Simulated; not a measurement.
# La2F6, PBE: a self-consistent calculation at fixed positions

Program: an electronic-structure code (development build), plane waves with its own PAW datasets. The cell is a slab in vacuum. It was generated, and needn't be a real material.

## Input

Lengths are in Å, energies in eV and positions fractional. Keys for the starting density, mixing and convergence are left out.

```yaml
crystal:
  lattice:
    - [7.091187, 0.0, 0.0]
    - [0.035037, 4.276236, 0.0]
    - [0.0, 0.0, 10.927893]
  atoms:
    - { symbol: La, position: [0.248174, 0.754711, 0.283303] }
    - { symbol: La, position: [0.750805, 0.751276, 0.056025] }
    - { symbol: F, position: [0.255696, 0.241062, 0.169931] }
    - { symbol: F, position: [0.751782, 0.255329, 0.166978] }
    - { symbol: F, position: [0.561212, 0.757404, 0.286606] }
    - { symbol: F, position: [0.071886, 0.754464, 0.05635] }
    - { symbol: F, position: [0.922905, 0.76296, 0.284333] }
    - { symbol: F, position: [0.431295, 0.752795, 0.061059] }
kpoints:
  mp_grid: { grid: [3, 4, 1], shift: [0.0, 0.5, 0.0] }
magnetization:
  spin_polarized: false
scf:
  occupations: { method: fermi_dirac }
  lower_state_search: "off"
hamiltonian:
  pseudopotentials: { kind: paw }
  xc: pbe
basis:
  ecutwfc: 420
```

## Result

- Free energy: -17360.8523 eV per cell, -2170.1065 eV per atom (its zero depends on the PAW datasets)
- Energy extrapolated to zero smearing: -17360.8523 eV per cell
- Valence electrons: 64
- k-points at the start of the run: 6
- Spin: not polarised

Electrons near each atom are the smooth valence density's integral over a sphere (radii in Å: La 1.40, F 0.96). The spheres may overlap, only waves up to 11 Å⁻¹ are summed, and the values aren't ionic charges.

| Atom | Electrons |
|---|---|
| La 1 | 8.15 |
| La 2 | 8.14 |
| F 3 | 6.65 |
| F 4 | 6.65 |
| F 5 | 6.68 |
| F 6 | 6.67 |
| F 7 | 6.66 |
| F 8 | 6.67 |

Long-wave Fourier components of the smooth valence density, as its integral over the cell times exp(-iG·r), in electrons:

| h k l | d, Å | Re | Im |
|---|---|---|---|
| 0 0 1 | 10.928 | 24.1 | -44.1 |
| 1 0 0 | 7.091 | -0.37 | -0.10 |
| 1 0 1 | 5.948 | -1.23 | 2.53 |
| 1 0 -1 | 5.948 | 1.45 | 1.56 |
| 0 0 2 | 5.464 | -10.3 | -16.5 |
| 1 0 2 | 4.328 | 1.25 | 2.15 |
| 1 0 -2 | 4.328 | -0.46 | 1.82 |
| 0 1 0 | 4.276 | 1.48 | 25.2 |
| 0 1 1 | 3.982 | 13.6 | 5.81 |
| 0 1 -1 | 3.982 | -13.3 | 8.19 |
| 1 1 0 | 3.675 | 0.33 | -0.51 |
| 1 -1 0 | 3.649 | 0.12 | -0.37 |
| 0 0 3 | 3.643 | 6.94 | -1.26 |
| 2 0 0 | 3.546 | -6.57 | 1.13 |

This state isn't known to be the ground state.
